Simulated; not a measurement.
# Cs2Se6Re, LC-ωPBE: a self-consistent calculation at fixed positions

Program: an electronic-structure code (development build), plane waves with its own PAW datasets. The cell is a known structure type with other elements put in, at an estimated volume. It was generated, and needn't be a real material.

## Input

Lengths are in Å, energies in eV and positions fractional. Keys for the starting density, mixing and convergence are left out.

```yaml
crystal:
  lattice:
    - [0.0, 5.179835, 5.179835]
    - [5.179835, 0.0, 5.179835]
    - [5.179835, 5.179835, 0.0]
  atoms:
    - { symbol: Cs, position: [0.25, 0.25, 0.25] }
    - { symbol: Cs, position: [0.75, 0.75, 0.75] }
    - { symbol: Se, position: [0.7698, 0.2302, 0.2302] }
    - { symbol: Se, position: [0.2302, 0.7698, 0.2302] }
    - { symbol: Se, position: [0.2302, 0.7698, 0.7698] }
    - { symbol: Se, position: [0.7698, 0.2302, 0.7698] }
    - { symbol: Se, position: [0.2302, 0.2302, 0.7698] }
    - { symbol: Se, position: [0.7698, 0.7698, 0.2302] }
    - { symbol: Re, position: [0.0, 0.0, 0.0] }
kpoints:
  mp_grid: { grid: [2, 2, 2], shift: [0, 0, 0] }
magnetization:
  spin_polarized: false
scf:
  occupations: { method: gaussian, width: 0.0249 }
hamiltonian:
  pseudopotentials: { kind: paw }
  xc: lc_wpbe
basis:
  ecutwfc: 420
```

## Result

The hybrid ran on the mesh above. Its free energy and density were then corrected to a 3×3×3 mesh, by adding the change that a PBE run showed between the two meshes.

- Free energy: -55009.3997 eV per cell, -6112.1555 eV per atom (its zero depends on the PAW datasets)
- Valence electrons: 129
- k-points at the start of the run: 3
- Spin: not polarised

Electrons near each atom are the smooth valence density's integral over a sphere (radii in Å: Cs 1.40, Se 1.40, Re 1.40). The spheres may overlap, only waves up to 11 Å⁻¹ are summed, and the values aren't ionic charges.

| Atom | Electrons |
|---|---|
| Cs 1 | 6.71 |
| Cs 2 | 6.71 |
| Se 3 | 14.98 |
| Se 4 | 14.98 |
| Se 5 | 14.98 |
| Se 6 | 14.98 |
| Se 7 | 14.98 |
| Se 8 | 14.98 |
| Re 9 | 13.70 |

Long-wave Fourier components of the smooth valence density, as its integral over the cell times exp(-iG·r), in electrons:

| h k l | d, Å | Re | Im |
|---|---|---|---|
| 0 0 1 | 5.981 | 23.1 | 0.00 |
| 0 1 0 | 5.981 | 23.1 | 0.00 |
| 1 0 0 | 5.981 | 23.1 | 0.00 |
| 1 1 1 | 5.981 | 23.1 | 0.00 |
| 0 1 1 | 5.180 | 28.4 | 0.00 |
| 1 0 1 | 5.180 | 28.4 | 0.00 |
| 1 1 0 | 5.180 | 28.4 | 0.00 |
| 0 1 -1 | 3.663 | -4.94 | 0.00 |
| 1 0 -1 | 3.663 | -4.94 | 0.00 |
| 1 1 2 | 3.663 | -4.94 | 0.00 |
| 1 2 1 | 3.663 | -4.94 | 0.00 |
| 1 -1 0 | 3.663 | -4.94 | 0.00 |
| 2 1 1 | 3.663 | -4.94 | 0.00 |
| 0 1 2 | 3.124 | 5.68 | 0.00 |

This state isn't known to be the ground state.
